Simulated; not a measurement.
# Mn2S8Pr4, a composed functional: a self-consistent calculation at fixed positions

Program: an electronic-structure code (development build), plane waves with its own PAW datasets. The cell is a known structure type with other elements put in, at an estimated volume. It was generated, and needn't be a real material.

## Input

Lengths are in Å, energies in eV and positions fractional. Keys for the starting density, mixing and convergence are left out.

```yaml
crystal:
  lattice:
    - [0.0, 5.62722565, 5.62722565]
    - [5.62722565, 0.0, 5.62722565]
    - [5.62722565, 5.62722565, 0.0]
  atoms:
    - { symbol: Mn, position: [0.0, 0.0, 0.0] }
    - { symbol: Mn, position: [0.25, 0.25, 0.25] }
    - { symbol: S, position: [0.376, 0.376, 0.376] }
    - { symbol: S, position: [0.378, 0.874, 0.874] }
    - { symbol: S, position: [0.376, 0.376, 0.872] }
    - { symbol: S, position: [0.874, 0.378, 0.874] }
    - { symbol: S, position: [0.872, 0.376, 0.376] }
    - { symbol: S, position: [0.874, 0.874, 0.874] }
    - { symbol: S, position: [0.376, 0.872, 0.376] }
    - { symbol: S, position: [0.874, 0.874, 0.378] }
    - { symbol: Pr, position: [0.625, 0.625, 0.625] }
    - { symbol: Pr, position: [0.125, 0.625, 0.625] }
    - { symbol: Pr, position: [0.625, 0.625, 0.125] }
    - { symbol: Pr, position: [0.625, 0.125, 0.625] }
kpoints:
  mp_grid: { grid: [3, 3, 3], shift: [0.0, 0.0, 0.0] }
magnetization:
  spin_polarized: false
scf:
  occupations: { method: fermi_dirac }
  lower_state_search: "off"
hamiltonian:
  pseudopotentials: { kind: paw }
  xc:
    exchange: { pbe: { weight: 1.0, kappa: 1.209, mu: 0.2079 } }
    correlation: lda
basis:
  ecutwfc: 420
```

## Result

- Free energy: -43197.8008 eV per cell, -3085.5572 eV per atom (its zero depends on the PAW datasets)
- Energy extrapolated to zero smearing: -43196.7345 eV per cell
- Valence electrons: 130
- k-points at the start of the run: 4
- Spin: not polarised

Electrons near each atom are the smooth valence density's integral over a sphere (radii in Å: Mn 1.40, S 1.32, Pr 1.40). The spheres may overlap, only waves up to 11 Å⁻¹ are summed, and the values aren't ionic charges.

| Atom | Electrons |
|---|---|
| Mn 1 | 14.12 |
| Mn 2 | 14.12 |
| S 3 | 5.44 |
| S 4 | 5.44 |
| S 5 | 5.44 |
| S 6 | 5.44 |
| S 7 | 5.44 |
| S 8 | 5.44 |
| S 9 | 5.44 |
| S 10 | 5.44 |
| Pr 11 | 10.45 |
| Pr 12 | 10.45 |
| Pr 13 | 10.45 |
| Pr 14 | 10.45 |

Long-wave Fourier components of the smooth valence density, as its integral over the cell times exp(-iG·r), in electrons:

| h k l | d, Å | Re | Im |
|---|---|---|---|
| 1 1 1 | 6.498 | -1.44 | -1.44 |
| 0 0 1 | 6.498 | -1.44 | 1.44 |
| 0 1 0 | 6.498 | -1.44 | 1.44 |
| 1 0 0 | 6.498 | -1.44 | 1.44 |
| 1 1 2 | 3.979 | 23.7 | 0.00 |
| 1 -1 0 | 3.979 | 23.7 | 0.00 |
| 0 1 -1 | 3.979 | 23.7 | 0.00 |
| 1 0 -1 | 3.979 | 23.7 | 0.00 |
| 1 2 1 | 3.979 | 23.7 | 0.00 |
| 2 1 1 | 3.979 | 23.7 | 0.00 |
| 0 2 1 | 3.393 | 20.3 | 20.3 |
| 1 -1 1 | 3.393 | 20.3 | -20.3 |
| 1 -1 -1 | 3.393 | 20.3 | 20.3 |
| 2 0 1 | 3.393 | 20.3 | 20.3 |

This state isn't known to be the ground state.
